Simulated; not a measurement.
# Er4F12, PBE +U: a self-consistent calculation at fixed positions

Program: an electronic-structure code (development build), plane waves with its own PAW datasets. The cell matches entry 4030804 of the Crystallography Open Database, at 1.049 times its volume per atom.

## Input

Lengths are in Å, energies in eV and positions fractional. Keys for the starting density, mixing and convergence are left out.

```yaml
crystal:
  lattice:
    - [6.44280783, 0.0, 0.0]
    - [0.0, 6.94372318, 0.0]
    - [0.0, 0.0, 4.44158494]
  symmetry: { detect: false, time_reversal: true }
  atoms:
    - { symbol: Er, position: [0.3677, 0.25, 0.0608], spin: 3.0 }
    - { symbol: Er, position: [0.1323, 0.75, 0.5608], spin: 3.0 }
    - { symbol: Er, position: [0.8677, 0.25, 0.4392], spin: 3.0 }
    - { symbol: Er, position: [0.6323, 0.75, 0.9392], spin: 3.0 }
    - { symbol: F, position: [0.5228, 0.25, 0.5875] }
    - { symbol: F, position: [0.9772, 0.75, 0.0875] }
    - { symbol: F, position: [0.0228, 0.25, 0.9125] }
    - { symbol: F, position: [0.4772, 0.75, 0.4125] }
    - { symbol: F, position: [0.1638, 0.0639, 0.3781] }
    - { symbol: F, position: [0.3362, 0.9361, 0.8781] }
    - { symbol: F, position: [0.6638, 0.4361, 0.1219] }
    - { symbol: F, position: [0.8362, 0.5639, 0.6219] }
    - { symbol: F, position: [0.8362, 0.9361, 0.6219] }
    - { symbol: F, position: [0.6638, 0.0639, 0.1219] }
    - { symbol: F, position: [0.3362, 0.5639, 0.8781] }
    - { symbol: F, position: [0.1638, 0.4361, 0.3781] }
kpoints:
  mp_grid: { grid: [3, 3, 4], shift: [0.5, 0.5, 0.0] }
magnetization:
  spin_polarized: true
scf:
  occupations: { method: gaussian, width: 0.2311 }
  lower_state_search: standard
hamiltonian:
  pseudopotentials: { kind: paw }
  xc: pbe
  hubbard:
    projectors: all-electron-ortho-atomic
    sites: [{ species: Er, l: f, u_eff: 3.33 }]
basis:
  ecutwfc: 420
```

## Result

- Free energy: -58077.5877 eV per cell, -3629.8492 eV per atom (its zero depends on the PAW datasets)
- Energy extrapolated to zero smearing: -58077.5877 eV per cell
- Valence electrons: 172
- k-points at the start of the run: 19
- Spin: collinear
- Total spin moment of the cell: about 12.1 μB

Electrons near each atom are the smooth valence density's integral over a sphere (radii in Å: Er 1.40, F 0.96). The spheres may overlap, only waves up to 11 Å⁻¹ are summed, and the values aren't ionic charges. The spin moments are the program's own, from other spheres that don't overlap.

| Atom | Electrons | Spin moment, μB |
|---|---|---|
| Er 1 | 19.73 | 2.96 |
| Er 2 | 19.73 | 2.96 |
| Er 3 | 19.73 | 2.96 |
| Er 4 | 19.73 | 2.96 |
| F 5 | 6.73 | 0.00 |
| F 6 | 6.73 | 0.00 |
| F 7 | 6.73 | 0.00 |
| F 8 | 6.73 | 0.00 |
| F 9 | 6.75 | 0.00 |
| F 10 | 6.75 | 0.00 |
| F 11 | 6.75 | 0.00 |
| F 12 | 6.75 | 0.00 |
| F 13 | 6.75 | 0.00 |
| F 14 | 6.75 | 0.00 |
| F 15 | 6.75 | 0.00 |
| F 16 | 6.75 | 0.00 |

Long-wave Fourier components of the smooth valence density, as its integral over the cell times exp(-iG·r), in electrons:

| h k l | d, Å | Re | Im |
|---|---|---|---|
| 0 1 1 | 3.742 | -24.6 | 0.00 |
| 0 1 -1 | 3.742 | 24.6 | 0.00 |
| 1 0 1 | 3.657 | -37.5 | 0.00 |
| 1 0 -1 | 3.657 | -37.5 | 0.00 |
| 0 2 0 | 3.472 | -53.1 | 0.00 |
| 1 1 1 | 3.236 | -32.9 | 0.00 |
| 1 1 -1 | 3.236 | -32.9 | 0.00 |
| 1 -1 1 | 3.236 | 32.9 | 0.00 |
| 1 -1 -1 | 3.236 | 32.9 | 0.00 |
| 2 0 0 | 3.221 | -4.82 | 0.00 |
| 2 1 0 | 2.922 | 34.9 | 0.00 |
| 2 -1 0 | 2.922 | -34.9 | 0.00 |
| 2 0 1 | 2.608 | -2.58 | 0.00 |
| 2 0 -1 | 2.608 | 2.58 | 0.00 |

This state isn't known to be the ground state. An open f shell has many self-consistent states, and a run often ends in a higher one.
